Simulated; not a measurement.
# Si3Mg3La3, BLYP: a self-consistent calculation at fixed positions

Program: an electronic-structure code (development build), plane waves with its own PAW datasets. The cell is a known structure type with other elements put in, at an estimated volume, with no exact symmetry. It was generated, and needn't be a real material.

## Input

Lengths are in Å, energies in eV and positions fractional. Keys for the starting density, mixing and convergence are left out.

```yaml
crystal:
  lattice:
    - [3.64873801, 6.2708295, -0.01451677]
    - [-3.63553104, 6.2632053, 0.04339587]
    - [-0.03508657, 0.01010125, 4.40128654]
  atoms:
    - { symbol: Si, position: [0.663106, 0.653517, 0.482506] }
    - { symbol: Si, position: [0.348855, 0.317662, 0.533227] }
    - { symbol: Mg, position: [0.758512, 0.246958, 0.491355] }
    - { symbol: Mg, position: [0.248891, 0.991448, 0.49437] }
    - { symbol: Mg, position: [0.001524, 0.749375, 0.497688] }
    - { symbol: Si, position: [0.997141, 0.003105, 0.995344] }
    - { symbol: La, position: [0.421535, 0.581612, 0.016961] }
    - { symbol: La, position: [0.578669, 0.995982, 0.003802] }
    - { symbol: La, position: [0.993605, 0.447557, 0.995501] }
kpoints:
  mp_grid: { grid: [3, 3, 4], shift: [0.5, 0.5, 0.5] }
magnetization:
  spin_polarized: false
scf:
  occupations: { method: gaussian, width: 0.0784 }
  lower_state_search: "off"
hamiltonian:
  pseudopotentials: { kind: paw }
  xc: blyp
basis:
  ecutwfc: 420
```

## Result

- Free energy: -26508.4759 eV per cell, -2945.3862 eV per atom (its zero depends on the PAW datasets)
- Energy extrapolated to zero smearing: -26508.4603 eV per cell
- Valence electrons: 75
- k-points at the start of the run: 18
- Spin: not polarised

Electrons near each atom are the smooth valence density's integral over a sphere (radii in Å: Si 1.40, Mg 1.40, La 1.40). The spheres may overlap, only waves up to 11 Å⁻¹ are summed, and the values aren't ionic charges.

| Atom | Electrons |
|---|---|
| Si 1 | 3.47 |
| Si 2 | 3.40 |
| Mg 3 | 9.10 |
| Mg 4 | 9.07 |
| Mg 5 | 9.07 |
| Si 6 | 3.30 |
| La 7 | 8.36 |
| La 8 | 8.35 |
| La 9 | 8.34 |

Long-wave Fourier components of the smooth valence density, as its integral over the cell times exp(-iG·r), in electrons:

| h k l | d, Å | Re | Im |
|---|---|---|---|
| 1 0 0 | 6.303 | 2.67 | 0.44 |
| 0 1 0 | 6.292 | 2.17 | 1.78 |
| 1 1 0 | 6.267 | 2.84 | 0.15 |
| 0 0 1 | 4.401 | -7.31 | -1.24 |
| 1 -1 0 | 3.642 | -9.58 | -6.45 |
| 0 1 1 | 3.634 | -8.07 | 0.65 |
| 1 0 -1 | 3.628 | -8.92 | -0.31 |
| 2 1 0 | 3.627 | -7.98 | 5.87 |
| 1 2 0 | 3.621 | -6.76 | -6.25 |
| 1 1 1 | 3.609 | -9.83 | -0.34 |
| 1 1 -1 | 3.594 | -8.62 | 1.82 |
| 1 0 1 | 3.589 | -8.08 | 0.83 |
| 0 1 -1 | 3.579 | -9.16 | 0.71 |
| 2 0 0 | 3.152 | 2.06 | 1.00 |

This state isn't known to be the ground state.
